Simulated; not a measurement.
# SrTl, a composed functional: a self-consistent calculation at fixed positions

Program: an electronic-structure code (development build), plane waves with its own PAW datasets. The cell matches entry 1527197 of the Crystallography Open Database, at 0.972 times its volume per atom.

## Input

Lengths are in Å, energies in eV and positions fractional. Keys for the starting density, mixing and convergence are left out.

```yaml
crystal:
  lattice:
    - [3.999282, 0.0, 0.0]
    - [0.0, 3.999282, 0.0]
    - [0.0, 0.0, 3.999282]
  atoms:
    - { symbol: Sr, position: [0.0, 0.0, 0.0] }
    - { symbol: Tl, position: [0.5, 0.5, 0.5] }
kpoints:
  mp_grid: { grid: [5, 5, 5], shift: [0.5, 0.5, 0.5] }
magnetization:
  spin_polarized: false
scf:
  occupations: { method: gaussian, width: 0.033 }
  lower_state_search: "off"
hamiltonian:
  pseudopotentials: { kind: paw }
  xc:
    exchange: { pbe: { weight: 1.0, kappa: 0.924, mu: 0.2372 } }
    correlation: { pbe: { weight: 1.0, beta: 0.0649 } }
basis:
  ecutwfc: 420
```

## Result

- Free energy: -15036.9075 eV per cell, -7518.4537 eV per atom (its zero depends on the PAW datasets)
- Energy extrapolated to zero smearing: -15036.9057 eV per cell
- Valence electrons: 23
- k-points at the start of the run: 10
- Spin: not polarised

Electrons near each atom are the smooth valence density's integral over a sphere (radii in Å: Sr 1.40, Tl 1.40). The spheres may overlap, only waves up to 11 Å⁻¹ are summed, and the values aren't ionic charges.

| Atom | Electrons |
|---|---|
| Sr 1 | 8.05 |
| Tl 2 | 11.34 |

Long-wave Fourier components of the smooth valence density, as its integral over the cell times exp(-iG·r), in electrons:

| h k l | d, Å | Re | Im |
|---|---|---|---|
| 0 0 1 | 3.999 | -2.85 | 0.00 |
| 0 1 0 | 3.999 | -2.85 | 0.00 |
| 1 0 0 | 3.999 | -2.85 | 0.00 |
| 0 1 1 | 2.828 | 10.7 | 0.00 |
| 0 1 -1 | 2.828 | 10.7 | 0.00 |
| 1 0 1 | 2.828 | 10.7 | 0.00 |
| 1 0 -1 | 2.828 | 10.7 | 0.00 |
| 1 1 0 | 2.828 | 10.7 | 0.00 |
| 1 -1 0 | 2.828 | 10.7 | 0.00 |
| 1 1 1 | 2.309 | -1.58 | 0.00 |
| 1 1 -1 | 2.309 | -1.58 | 0.00 |
| 1 -1 1 | 2.309 | -1.58 | 0.00 |
| 1 -1 -1 | 2.309 | -1.58 | 0.00 |
| 0 0 2 | 2.000 | 6.10 | 0.00 |

This state isn't known to be the ground state.
